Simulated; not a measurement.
# Na2Mn2Cl6, PBE: a self-consistent calculation at fixed positions

Program: an electronic-structure code (development build), plane waves with its own PAW datasets. The cell is strained, with displaced atoms. It was generated, and needn't be a real material.

## Input

Lengths are in Å, energies in eV and positions fractional. Keys for the starting density, mixing and convergence are left out.

```yaml
crystal:
  lattice:
    - [6.404278, 0.087348, 0.006376]
    - [-3.126494, 5.517056, 0.069474]
    - [-3.170917, 1.888943, 6.319934]
  atoms:
    - { symbol: Na, position: [0.157579, 0.84378, 0.423583] }
    - { symbol: Na, position: [0.858897, 0.116476, 0.612915] }
    - { symbol: Mn, position: [0.338819, 0.642572, 0.060138] }
    - { symbol: Mn, position: [0.654593, 0.345636, 0.963979] }
    - { symbol: Cl, position: [0.437168, 0.918193, 0.246087] }
    - { symbol: Cl, position: [0.111718, 0.286135, 0.259871] }
    - { symbol: Cl, position: [0.701269, 0.534723, 0.211485] }
    - { symbol: Cl, position: [0.53501, 0.023108, 0.777405] }
    - { symbol: Cl, position: [0.947522, 0.724095, 0.756818] }
    - { symbol: Cl, position: [0.263292, 0.407216, 0.772177] }
kpoints:
  mp_grid: { grid: [4, 4, 3], shift: [0.5, 0.5, 0.5] }
magnetization:
  spin_polarized: false
scf:
  occupations: { method: methfessel_paxton, width: 0.2266 }
  lower_state_search: "off"
hamiltonian:
  pseudopotentials: { kind: paw }
  xc: pbe
basis:
  ecutwfc: 420
```

## Result

- Free energy: -17254.6952 eV per cell, -1725.4695 eV per atom (its zero depends on the PAW datasets)
- Energy extrapolated to zero smearing: -17254.6720 eV per cell
- Valence electrons: 90
- k-points at the start of the run: 24
- Spin: not polarised

Electrons near each atom are the smooth valence density's integral over a sphere (radii in Å: Na 1.40, Mn 1.40, Cl 1.28). The spheres may overlap, only waves up to 11 Å⁻¹ are summed, and the values aren't ionic charges.

| Atom | Electrons |
|---|---|
| Na 1 | 8.36 |
| Na 2 | 8.40 |
| Mn 3 | 14.26 |
| Mn 4 | 14.00 |
| Cl 5 | 6.24 |
| Cl 6 | 6.25 |
| Cl 7 | 6.23 |
| Cl 8 | 6.22 |
| Cl 9 | 6.22 |
| Cl 10 | 6.22 |

Long-wave Fourier components of the smooth valence density, as its integral over the cell times exp(-iG·r), in electrons:

| h k l | d, Å | Re | Im |
|---|---|---|---|
| 0 0 1 | 6.297 | 15.7 | -0.33 |
| 1 0 0 | 5.403 | -8.28 | -3.86 |
| 0 1 0 | 5.295 | -7.15 | 0.85 |
| 1 -1 -1 | 5.283 | -6.12 | -1.83 |
| 0 1 1 | 4.845 | -14.0 | 2.23 |
| 1 0 -1 | 4.796 | -10.7 | -1.66 |
| 1 -1 0 | 4.719 | -13.3 | 0.87 |
| 1 0 1 | 3.640 | -30.5 | 5.57 |
| 1 -1 -2 | 3.599 | -28.3 | -2.40 |
| 0 1 -1 | 3.554 | -29.6 | -6.27 |
| 1 1 0 | 3.245 | 22.6 | 1.19 |
| 2 -1 -1 | 3.201 | 23.9 | 1.61 |
| 1 -2 -1 | 3.170 | 25.5 | 0.34 |
| 0 1 2 | 3.163 | -4.59 | 2.42 |

This state isn't known to be the ground state.
